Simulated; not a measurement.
# Ti4O12Sr4, r2SCAN +U: a self-consistent calculation at fixed positions

Program: an electronic-structure code (development build), plane waves with its own PAW datasets. The cell is a crystal's, with a point defect. It was generated, and needn't be a real material.

## Input

Lengths are in Å, energies in eV and positions fractional. Keys for the starting density, mixing and convergence are left out.

```yaml
crystal:
  lattice:
    - [3.94041727, 3.94041727, 0.0]
    - [-3.94041727, 3.94041727, 0.0]
    - [0.0, 0.0, 7.88083454]
  atoms:
    - { symbol: Ti, position: [0.0, 0.0, 0.0], spin: 1.0 }
    - { symbol: Ti, position: [0.0, 0.0, 0.5] }
    - { symbol: Ti, position: [0.5, 0.5, 0.0] }
    - { symbol: Ti, position: [0.5, 0.5, 0.5] }
    - { symbol: O, position: [0.264326339, 0.735673661, 0.0] }
    - { symbol: O, position: [0.25, 0.75, 0.5] }
    - { symbol: O, position: [0.735673661, 0.264326339, 0.0] }
    - { symbol: O, position: [0.75, 0.25, 0.5] }
    - { symbol: O, position: [0.264326339, 0.264326339, 0.0] }
    - { symbol: O, position: [0.25, 0.25, 0.5] }
    - { symbol: O, position: [0.735673661, 0.735673661, 0.0] }
    - { symbol: O, position: [0.75, 0.75, 0.5] }
    - { symbol: O, position: [0.0, 0.0, 0.264326339] }
    - { symbol: O, position: [0.0, 0.0, 0.735673661] }
    - { symbol: O, position: [0.5, 0.5, 0.25] }
    - { symbol: O, position: [0.5, 0.5, 0.75] }
    - { symbol: Sr, position: [0.5, 0.0, 0.25] }
    - { symbol: Sr, position: [0.5, 0.0, 0.75] }
    - { symbol: Sr, position: [0.0, 0.5, 0.25] }
    - { symbol: Sr, position: [0.0, 0.5, 0.75] }
kpoints:
  mp_grid: { grid: [3, 3, 3], shift: [0.0, 0.0, 0.0] }
magnetization:
  spin_polarized: true
scf:
  occupations: { method: fermi_dirac, width: 0.0541 }
hamiltonian:
  pseudopotentials: { kind: paw }
  xc: r2scan
  hubbard:
    projectors: all-electron-ortho-atomic
    sites: [{ species: Ti, l: d, u_eff: 4.35 }]
basis:
  ecutwfc: 500
total_charge: -1
```

## Result

- Free energy: -31071.7184 eV per cell, -1553.5859 eV per atom (its zero depends on the PAW datasets)
- Energy extrapolated to zero smearing: -31071.7184 eV per cell
- Valence electrons: 161
- k-points at the start of the run: 14 (the crystal's symmetry wasn't imposed)
- Spin: collinear
- Total spin moment of the cell: about 1.0 μB

Electrons near each atom are the smooth valence density's integral over a sphere (radii in Å: Ti 1.40, O 0.95, Sr 1.40). The spheres may overlap, only waves up to 11 Å⁻¹ are summed, and the values aren't ionic charges. The spin moments are the program's own, from other spheres that don't overlap.

| Atom | Electrons | Spin moment, μB |
|---|---|---|
| Ti 1 | 11.23 | 0.73 |
| Ti 2 | 12.22 | 0.01 |
| Ti 3 | 12.62 | 0.01 |
| Ti 4 | 11.81 | 0.01 |
| O 5 | 5.82 | -0.01 |
| O 6 | 5.81 | 0.00 |
| O 7 | 5.82 | -0.01 |
| O 8 | 5.81 | 0.00 |
| O 9 | 5.82 | -0.01 |
| O 10 | 5.81 | 0.00 |
| O 11 | 5.82 | -0.01 |
| O 12 | 5.81 | 0.00 |
| O 13 | 5.82 | 0.00 |
| O 14 | 5.82 | 0.00 |
| O 15 | 5.81 | 0.00 |
| O 16 | 5.81 | 0.00 |
| Sr 17 | 8.05 | 0.00 |
| Sr 18 | 8.05 | 0.00 |
| Sr 19 | 8.05 | 0.00 |
| Sr 20 | 8.05 | 0.00 |

Long-wave Fourier components of the smooth valence density, as its integral over the cell times exp(-iG·r), in electrons:

| h k l | d, Å | Re | Im |
|---|---|---|---|
| 0 0 1 | 7.881 | -0.95 | 0.00 |
| 0 1 0 | 5.573 | -2.00 | 0.00 |
| 1 0 0 | 5.573 | -1.97 | 0.00 |
| 0 1 1 | 4.550 | -2.91 | 0.00 |
| 0 1 -1 | 4.550 | -2.91 | 0.00 |
| 1 0 1 | 4.550 | -2.88 | 0.00 |
| 1 0 -1 | 4.550 | -2.88 | 0.00 |
| 0 0 2 | 3.940 | 30.7 | 0.00 |
| 1 1 0 | 3.940 | 30.7 | 0.00 |
| 1 -1 0 | 3.940 | 30.7 | 0.00 |
| 1 1 1 | 3.524 | -0.62 | 0.00 |
| 1 1 -1 | 3.524 | -0.62 | 0.00 |
| 1 -1 1 | 3.524 | -0.62 | 0.00 |
| 1 -1 -1 | 3.524 | -0.62 | 0.00 |

This state isn't known to be the ground state.
